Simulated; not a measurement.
# NS2Cl5OSb, PBE: a self-consistent calculation at fixed positions

Program: an electronic-structure code (development build), plane waves with its own PAW datasets. The cell is a crystal's, with a point defect. It was generated, and needn't be a real material.

## Input

Lengths are in Å, energies in eV and positions fractional. Keys for the starting density, mixing and convergence are left out.

```yaml
crystal:
  lattice:
    - [0.003707, -0.029426, 6.916975]
    - [4.593896, -4.002006, 3.477524]
    - [4.554857, 3.960813, -3.472648]
  atoms:
    - { symbol: "N", position: [0.009554, 0.504634, 0.506805] }
    - { symbol: S, position: [0.192495, 0.322541, 0.687934] }
    - { symbol: S, position: [0.810538, 0.698514, 0.312736] }
    - { symbol: Cl, position: [0.311932, 0.703031, 0.303854] }
    - { symbol: O, position: [0.729247, 0.267943, 0.720721] }
    - { symbol: Sb, position: [0.999563, 0.995004, 0.008516] }
    - { symbol: Cl, position: [0.229973, 0.185546, 0.171679] }
    - { symbol: Cl, position: [0.238753, 0.81741, 0.815623] }
    - { symbol: Cl, position: [0.770041, 0.185099, 0.179309] }
    - { symbol: Cl, position: [0.755635, 0.828502, 0.843486] }
kpoints:
  mp_grid: { grid: [4, 3, 3], shift: [0.0, 0.0, 0.5] }
magnetization:
  spin_polarized: true
scf:
  occupations: { method: fermi_dirac }
hamiltonian:
  pseudopotentials: { kind: paw }
  xc: pbe
total_charge: -2
basis:
  ecutwfc: 420
```

## Result

- Free energy: -14628.9848 eV per cell, -1462.8985 eV per atom (its zero depends on the PAW datasets)
- Energy extrapolated to zero smearing: -14628.9092 eV per cell
- Valence electrons: 75
- k-points at the start of the run: 19
- Spin: collinear
- Total spin moment of the cell: about 0.8 μB

Electrons near each atom are the smooth valence density's integral over a sphere (radii in Å: N 1.02, S 1.32, Cl 1.28, O 0.95, Sb 1.40). The spheres may overlap, only waves up to 11 Å⁻¹ are summed, and the values aren't ionic charges. The spin moments are the program's own, from other spheres that don't overlap.

| Atom | Electrons | Spin moment, μB |
|---|---|---|
| N 1 | 5.54 | 0.17 |
| S 2 | 6.20 | 0.04 |
| S 3 | 5.91 | 0.04 |
| Cl 4 | 6.30 | 0.00 |
| O 5 | 5.44 | -0.03 |
| Sb 6 | 13.51 | 0.00 |
| Cl 7 | 6.32 | 0.00 |
| Cl 8 | 6.29 | 0.01 |
| Cl 9 | 6.37 | 0.01 |
| Cl 10 | 6.35 | 0.00 |

Long-wave Fourier components of the smooth valence density, as its integral over the cell times exp(-iG·r), in electrons:

| h k l | d, Å | Re | Im |
|---|---|---|---|
| 0 1 0 | 6.020 | 12.0 | 0.39 |
| 0 0 1 | 5.967 | 12.4 | -0.53 |
| 1 1 0 | 5.520 | 11.1 | 0.65 |
| 1 0 -1 | 5.515 | 10.4 | 1.60 |
| 1 1 -1 | 5.235 | 18.7 | 0.15 |
| 1 0 0 | 5.192 | 18.7 | 0.26 |
| 0 1 1 | 4.574 | 21.5 | -0.47 |
| 0 1 -1 | 3.966 | 19.0 | -0.11 |
| 2 1 -1 | 3.458 | 11.9 | -0.91 |
| 1 2 0 | 3.456 | 13.0 | -0.85 |
| 1 -1 -1 | 3.441 | 13.5 | 2.55 |
| 1 0 -2 | 3.433 | 13.4 | 1.78 |
| 1 1 1 | 3.424 | 11.1 | 0.45 |
| 1 2 -1 | 3.240 | 2.07 | -0.28 |

This state isn't known to be the ground state.
